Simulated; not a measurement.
# Ge2Pt2Li2Ni, HSE06: a self-consistent calculation at fixed positions

Program: an electronic-structure code (development build), plane waves with its own PAW datasets. The cell is a crystal's, with a point defect. It was generated, and needn't be a real material.

## Input

Lengths are in Å, energies in eV and positions fractional. Keys for the starting density, mixing and convergence are left out.

```yaml
crystal:
  lattice:
    - [4.546681, -0.086496, -0.034642]
    - [-2.348248, 3.981079, -0.092533]
    - [-0.044632, -0.163426, 5.513629]
  atoms:
    - { symbol: Ge, position: [0.339051, 0.683812, 0.7618] }
    - { symbol: Ge, position: [0.688739, 0.339927, 0.217355] }
    - { symbol: Pt, position: [0.373943, 0.720069, 0.271529] }
    - { symbol: Pt, position: [0.720903, 0.316778, 0.765576] }
    - { symbol: Li, position: [0.031433, 0.053361, 0.990429] }
    - { symbol: Li, position: [0.953691, 0.92526, 0.500973] }
    - { symbol: Ni, position: [0.474637, 0.488116, 0.524001] }
kpoints:
  mp_grid: { grid: [3, 3, 2], shift: [0, 0, 0] }
magnetization:
  spin_polarized: false
scf:
  occupations: { method: fermi_dirac }
hamiltonian:
  pseudopotentials: { kind: paw }
  xc: hse06
basis:
  ecutwfc: 420
```

## Result

The hybrid ran on the mesh above. Its free energy and density were then corrected to a 5×5×3 mesh, by adding the change that a PBE run showed between the two meshes.

- Free energy: -39887.4507 eV per cell, -5698.2072 eV per atom (its zero depends on the PAW datasets)
- Valence electrons: 88
- k-points at the start of the run: 10
- Spin: not polarised

Electrons near each atom are the smooth valence density's integral over a sphere (radii in Å: Ge 1.40, Pt 1.40, Li 1.40, Ni 1.38). The spheres may overlap, only waves up to 11 Å⁻¹ are summed, and the values aren't ionic charges.

| Atom | Electrons |
|---|---|
| Ge 1 | 13.96 |
| Ge 2 | 13.17 |
| Pt 3 | 17.53 |
| Pt 4 | 17.38 |
| Li 5 | 2.78 |
| Li 6 | 3.29 |
| Ni 7 | 19.92 |

Long-wave Fourier components of the smooth valence density, as its integral over the cell times exp(-iG·r), in electrons:

| h k l | d, Å | Re | Im |
|---|---|---|---|
| 0 0 1 | 5.506 | -13.5 | 2.95 |
| 1 -1 0 | 4.002 | -11.8 | 4.85 |
| 0 1 0 | 3.931 | -29.5 | 0.86 |
| 1 0 0 | 3.869 | -32.4 | 2.26 |
| 0 1 -1 | 3.291 | 7.78 | -0.79 |
| 1 -1 1 | 3.259 | -16.1 | -4.22 |
| 1 0 -1 | 3.232 | 15.2 | 2.43 |
| 1 -1 -1 | 3.215 | -15.1 | -2.97 |
| 0 1 1 | 3.115 | 16.6 | -7.37 |
| 1 0 1 | 3.103 | 12.0 | 6.92 |
| 0 0 2 | 2.753 | -20.8 | -1.39 |
| 0 1 -2 | 2.319 | 8.34 | -6.01 |
| 1 -2 0 | 2.309 | 21.1 | -0.38 |
| 1 0 -2 | 2.291 | 2.42 | -6.34 |

This state isn't known to be the ground state.
